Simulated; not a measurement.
# Li2La2Ti2O8, r2SCAN +U: a self-consistent calculation at fixed positions

Program: an electronic-structure code (development build), plane waves with its own PAW datasets. The cell is a slab in vacuum. It was generated, and needn't be a real material.

## Input

Lengths are in Å, energies in eV and positions fractional. Keys for the starting density, mixing and convergence are left out.

```yaml
crystal:
  lattice:
    - [3.726354, 0.0, 0.0]
    - [0.151546, 12.481859, 0.0]
    - [0.0, 0.0, 20.16730078]
  atoms:
    - { symbol: Li, position: [0.957054, 0.946713, 0.52609486] }
    - { symbol: Li, position: [0.496356, 0.988808, 0.43694678] }
    - { symbol: La, position: [0.00046, 0.333206, 0.50466663] }
    - { symbol: La, position: [0.51903, 0.601587, 0.45589468] }
    - { symbol: Ti, position: [0.006154, 0.713011, 0.57852565] }
    - { symbol: Ti, position: [0.476416, 0.136883, 0.55553476] }
    - { symbol: O, position: [0.998285, 0.727995, 0.475946] }
    - { symbol: O, position: [0.510267, 0.678823, 0.5676495] }
    - { symbol: O, position: [0.507384, 0.211153, 0.48213339] }
    - { symbol: O, position: [0.027272, 0.155726, 0.56442538] }
    - { symbol: O, position: [0.997222, 0.523084, 0.54354017] }
    - { symbol: O, position: [0.480299, 0.415156, 0.42147435] }
    - { symbol: O, position: [0.038529, 0.92549, 0.42640103] }
    - { symbol: O, position: [0.46307, 0.006772, 0.52714374] }
kpoints:
  mp_grid: { grid: [5, 2, 1], shift: [0.5, 0.0, 0.0] }
magnetization:
  spin_polarized: false
scf:
  occupations: { method: fermi_dirac }
  lower_state_search: "off"
hamiltonian:
  pseudopotentials: { kind: paw }
  xc: r2scan
  hubbard:
    projectors: all-electron-ortho-atomic
    sites: [{ species: Ti, l: d, u_eff: 1.59 }]
efield:
  axis: 3
  dipole_correction: true
basis:
  ecutwfc: 500
```

## Result

- Free energy: -22503.3702 eV per cell, -1607.3836 eV per atom (its zero depends on the PAW datasets)
- Energy extrapolated to zero smearing: -22503.2427 eV per cell
- Valence electrons: 100
- k-points at the start of the run: 6
- Spin: not polarised

Electrons near each atom are the smooth valence density's integral over a sphere (radii in Å: Li 1.40, La 1.40, Ti 1.40, O 0.95). The spheres may overlap, only waves up to 11 Å⁻¹ are summed, and the values aren't ionic charges.

| Atom | Electrons |
|---|---|
| Li 1 | 3.08 |
| Li 2 | 3.41 |
| La 3 | 8.15 |
| La 4 | 8.16 |
| Ti 5 | 11.01 |
| Ti 6 | 12.99 |
| O 7 | 5.58 |
| O 8 | 5.74 |
| O 9 | 5.76 |
| O 10 | 5.86 |
| O 11 | 5.54 |
| O 12 | 5.52 |
| O 13 | 5.43 |
| O 14 | 5.79 |

Eigenvalues of the Hubbard occupation matrices (for one spin):

- Ti 5 3d: 0.15 0.16 0.17 0.25 0.38
- Ti 6 3d: 0.18 0.20 0.21 0.30 0.32

Long-wave Fourier components of the smooth valence density, as the integral over the cell of the density times exp(-iG·r), in electrons:

| h k l | d, Å | Re | Im |
|---|---|---|---|
| 0 0 1 | 20.167 | -93.1 | 6.56 |
| 0 1 0 | 12.482 | -1.22 | 1.65 |
| 0 1 1 | 10.614 | -0.08 | 1.64 |
| 0 1 -1 | 10.614 | 2.09 | -2.84 |
| 0 0 2 | 10.084 | 74.5 | -11.7 |
| 0 1 2 | 7.844 | 0.78 | -6.27 |
| 0 1 -2 | 7.844 | -1.66 | 2.02 |
| 0 0 3 | 6.722 | -48.9 | 14.6 |
| 0 2 0 | 6.241 | -6.44 | -19.5 |
| 0 2 1 | 5.962 | 17.7 | 11.0 |
| 0 2 -1 | 5.962 | -5.86 | 25.6 |
| 0 1 3 | 5.919 | -0.19 | 11.0 |
| 0 1 -3 | 5.919 | -0.27 | -0.05 |
| 0 2 2 | 5.307 | -25.2 | -2.65 |

This state isn't known to be the ground state.
